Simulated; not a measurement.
# Pu2S2, PBE +U: a self-consistent calculation at fixed positions

Program: an electronic-structure code (development build), plane waves with its own PAW datasets. The cell matches entry 1538743 of the Crystallography Open Database, at 1.027 times its volume per atom.

## Input

Lengths are in Å, energies in eV and positions fractional. Keys for the starting density, mixing and convergence are left out.

```yaml
crystal:
  lattice:
    - [0.0, 2.79281788, 2.79281788]
    - [2.79281788, 0.0, 2.79281788]
    - [5.58563576, 5.58563576, 0.0]
  atoms:
    - { symbol: Pu, position: [0.0, 0.0, 0.0], spin: 5.0 }
    - { symbol: Pu, position: [0.0, 0.0, 0.5], spin: -5.0 }
    - { symbol: S, position: [0.5, 0.5, 0.25] }
    - { symbol: S, position: [0.5, 0.5, 0.75] }
kpoints:
  mp_grid: { grid: [6, 6, 3], shift: [0.0, 0.0, 0.0] }
magnetization:
  spin_polarized: true
scf:
  occupations: { method: tetrahedron }
hamiltonian:
  pseudopotentials: { kind: paw }
  xc: pbe
  hubbard:
    projectors: all-electron-ortho-atomic
    sites: [{ species: Pu, l: f, u_eff: 4.69 }]
basis:
  ecutwfc: 420
```

## Result

- Free energy: -31951.9800 eV per cell, -7987.9950 eV per atom (its zero depends on the PAW datasets)
- Valence electrons: 44
- k-points at the start of the run: 56 (the crystal's symmetry wasn't imposed)
- Spin: collinear
- Total spin moment of the cell: about 0.0 μB

Electrons near each atom are the smooth valence density's integral over a sphere (radii in Å: Pu 1.40, S 1.32). The spheres may overlap, only waves up to 11 Å⁻¹ are summed, and the values aren't ionic charges. The spin moments are the program's own, from other spheres that don't overlap.

| Atom | Electrons | Spin moment, μB |
|---|---|---|
| Pu 1 | 13.30 | 4.78 |
| Pu 2 | 13.30 | -4.78 |
| S 3 | 5.59 | 0.00 |
| S 4 | 5.59 | 0.00 |

Long-wave Fourier components of the smooth valence density, as the integral over the cell of the density times exp(-iG·r), in electrons:

| h k l | d, Å | Re | Im |
|---|---|---|---|
| 0 0 2 | 3.225 | 10.3 | 0.00 |
| 0 1 0 | 3.225 | 10.3 | 0.00 |
| 1 0 0 | 3.225 | 10.3 | 0.00 |
| 1 1 2 | 3.225 | 10.3 | 0.00 |
| 0 1 2 | 2.793 | 18.1 | 0.00 |
| 1 0 2 | 2.793 | 18.1 | 0.00 |
| 1 1 0 | 2.793 | 18.1 | 0.00 |
| 1 0 -1 | 2.563 | 0.03 | 0.00 |
| 1 1 3 | 2.563 | -0.03 | 0.00 |
| 1 0 3 | 2.150 | 0.03 | 0.00 |
| 1 1 -1 | 2.150 | -0.03 | 0.00 |
| 0 1 -2 | 1.975 | 8.30 | 0.00 |
| 1 0 -2 | 1.975 | 8.36 | 0.00 |
| 1 1 4 | 1.975 | 8.36 | 0.00 |

A later search on this cell and these settings reached a lower state, so the state above isn't the ground state. An open f shell has many self-consistent states, and a run often ends in a higher one.
